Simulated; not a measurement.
# Na2Ge2Au2, a composed functional: a self-consistent calculation at fixed positions

Program: an electronic-structure code (development build), plane waves with its own PAW datasets. The cell is strained, with displaced atoms. It was generated, and needn't be a real material.

## Input

Lengths are in Å, energies in eV and positions fractional. Keys for the starting density, mixing and convergence are left out.

```yaml
crystal:
  lattice:
    - [-2.187324, 3.503035, 3.625883]
    - [4.407289, 0.047278, -0.026272]
    - [2.264708, 3.523148, -3.599775]
  atoms:
    - { symbol: Na, position: [0.584795, 0.594725, 0.404729] }
    - { symbol: Na, position: [0.221011, 0.735331, 0.759442] }
    - { symbol: Ge, position: [0.658019, 0.324869, 0.999148] }
    - { symbol: Ge, position: [0.004453, 0.314946, 0.360028] }
    - { symbol: Au, position: [0.196498, 0.994817, 0.196615] }
    - { symbol: Au, position: [0.801925, 0.010804, 0.790398] }
kpoints:
  mp_grid: { grid: [2, 3, 2], shift: [0, 0, 0] }
magnetization:
  spin_polarized: false
scf:
  occupations: { method: gaussian, width: 0.0801 }
hamiltonian:
  pseudopotentials: { kind: paw }
  xc:
    exchange: pbe
    correlation: pbe
    exx: [{ coeff: 0.375, omega: 0.88 }, { coeff: 0.069 }]
basis:
  ecutwfc: 420
```

## Result

The hybrid ran on the mesh above. Its free energy and density were then corrected to a 4×5×4 mesh, by adding the change that a PBE run showed between the two meshes.

- Free energy: -37871.1933 eV per cell, -6311.8656 eV per atom (its zero depends on the PAW datasets)
- Valence electrons: 84
- k-points at the start of the run: 8
- Spin: not polarised

Electrons near each atom are the smooth valence density's integral over a sphere (radii in Å: Na 1.40, Ge 1.40, Au 1.40). The spheres may overlap, only waves up to 11 Å⁻¹ are summed, and the values aren't ionic charges.

| Atom | Electrons |
|---|---|
| Na 1 | 8.41 |
| Na 2 | 8.43 |
| Ge 3 | 13.10 |
| Ge 4 | 13.20 |
| Au 5 | 18.05 |
| Au 6 | 18.09 |

Long-wave Fourier components of the smooth valence density, as its integral over the cell times exp(-iG·r), in electrons:

| h k l | d, Å | Re | Im |
|---|---|---|---|
| 1 0 0 | 5.047 | 10.4 | 6.04 |
| 0 0 1 | 5.008 | 7.50 | -5.40 |
| 1 -1 -1 | 3.779 | 9.80 | -8.53 |
| 0 1 1 | 3.770 | -0.45 | -0.03 |
| 0 1 0 | 3.738 | 11.7 | -8.78 |
| 1 -1 0 | 3.697 | -1.79 | 0.64 |
| 1 0 -1 | 3.599 | 10.7 | 8.12 |
| 1 0 1 | 3.512 | -20.2 | 1.22 |
| 1 -1 -2 | 2.612 | 19.1 | -10.7 |
| 2 -1 -1 | 2.598 | 19.6 | -10.7 |
| 1 1 0 | 2.595 | 21.3 | -11.1 |
| 0 1 2 | 2.592 | -16.8 | -20.6 |
| 1 1 1 | 2.589 | -17.5 | 17.7 |
| 0 1 -1 | 2.561 | 17.6 | -10.4 |

This state isn't known to be the ground state.
